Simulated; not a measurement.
# SbNi2Eu3O6, PBE: a self-consistent calculation at fixed positions

Program: an electronic-structure code (development build), plane waves with its own PAW datasets. The cell is a known structure type with other elements put in, then strained and with its atoms displaced. It was generated, and needn't be a real material.

## Input

Lengths are in Å, energies in eV and positions fractional. Keys for the starting density, mixing and convergence are left out.

```yaml
crystal:
  lattice:
    - [3.164626, 5.198464, -0.097358]
    - [2.953519, -5.076458, 0.03031]
    - [2.114774, 0.110052, -5.718137]
  atoms:
    - { symbol: Sb, position: [0.979789, 0.968727, 0.012531] }
    - { symbol: Ni, position: [0.358572, 0.676046, 0.992572] }
    - { symbol: Ni, position: [0.656297, 0.330984, 0.972479] }
    - { symbol: Eu, position: [0.121345, 0.799538, 0.512879] }
    - { symbol: Eu, position: [0.834182, 0.165632, 0.513753] }
    - { symbol: Eu, position: [0.50074, 0.471205, 0.496164] }
    - { symbol: O, position: [0.789549, 0.76052, 0.756638] }
    - { symbol: O, position: [0.248484, 0.239368, 0.204329] }
    - { symbol: O, position: [0.396892, 0.079803, 0.747916] }
    - { symbol: O, position: [0.889377, 0.582151, 0.232422] }
    - { symbol: O, position: [0.58477, 0.912728, 0.252733] }
    - { symbol: O, position: [0.06205, 0.410966, 0.768619] }
kpoints:
  mp_grid: { grid: [4, 4, 3], shift: [0.0, 0.5, 0.5] }
magnetization:
  spin_polarized: false
scf:
  occupations: { method: fermi_dirac }
  lower_state_search: "off"
hamiltonian:
  pseudopotentials: { kind: paw }
  xc: pbe
basis:
  ecutwfc: 420
```

## Result

- Free energy: -47851.4227 eV per cell, -3987.6186 eV per atom (its zero depends on the PAW datasets)
- Energy extrapolated to zero smearing: -47850.1893 eV per cell
- Valence electrons: 138
- k-points at the start of the run: 24
- Spin: not polarised

Electrons near each atom are the smooth valence density's integral over a sphere (radii in Å: Sb 1.40, Ni 1.38, Eu 1.40, O 0.95). The spheres may overlap, only waves up to 11 Å⁻¹ are summed, and the values aren't ionic charges.

| Atom | Electrons |
|---|---|
| Sb 1 | 12.89 |
| Ni 2 | 16.98 |
| Ni 3 | 17.08 |
| Eu 4 | 14.96 |
| Eu 5 | 14.83 |
| Eu 6 | 14.88 |
| O 7 | 5.64 |
| O 8 | 5.53 |
| O 9 | 5.58 |
| O 10 | 5.62 |
| O 11 | 5.53 |
| O 12 | 5.55 |

Long-wave Fourier components of the smooth valence density, as its integral over the cell times exp(-iG·r), in electrons:

| h k l | d, Å | Re | Im |
|---|---|---|---|
| 0 0 1 | 5.693 | 6.02 | 4.86 |
| 1 -1 0 | 5.133 | -0.40 | -5.49 |
| 1 0 0 | 5.056 | -2.62 | 5.50 |
| 0 1 0 | 4.931 | -4.91 | 1.42 |
| 1 0 1 | 4.601 | -9.65 | -0.08 |
| 0 1 1 | 4.433 | -0.17 | 1.36 |
| 1 -1 1 | 3.859 | 0.38 | -2.04 |
| 1 -1 -1 | 3.768 | -4.61 | 6.29 |
| 1 0 -1 | 3.284 | -8.00 | -2.09 |
| 0 1 -1 | 3.278 | -5.08 | 3.07 |
| 1 1 1 | 3.021 | 3.64 | -1.93 |
| 2 -1 0 | 2.975 | 8.30 | -3.17 |
| 1 0 2 | 2.923 | -10.3 | -5.25 |
| 1 -2 0 | 2.898 | 7.95 | 2.53 |

This state isn't known to be the ground state.
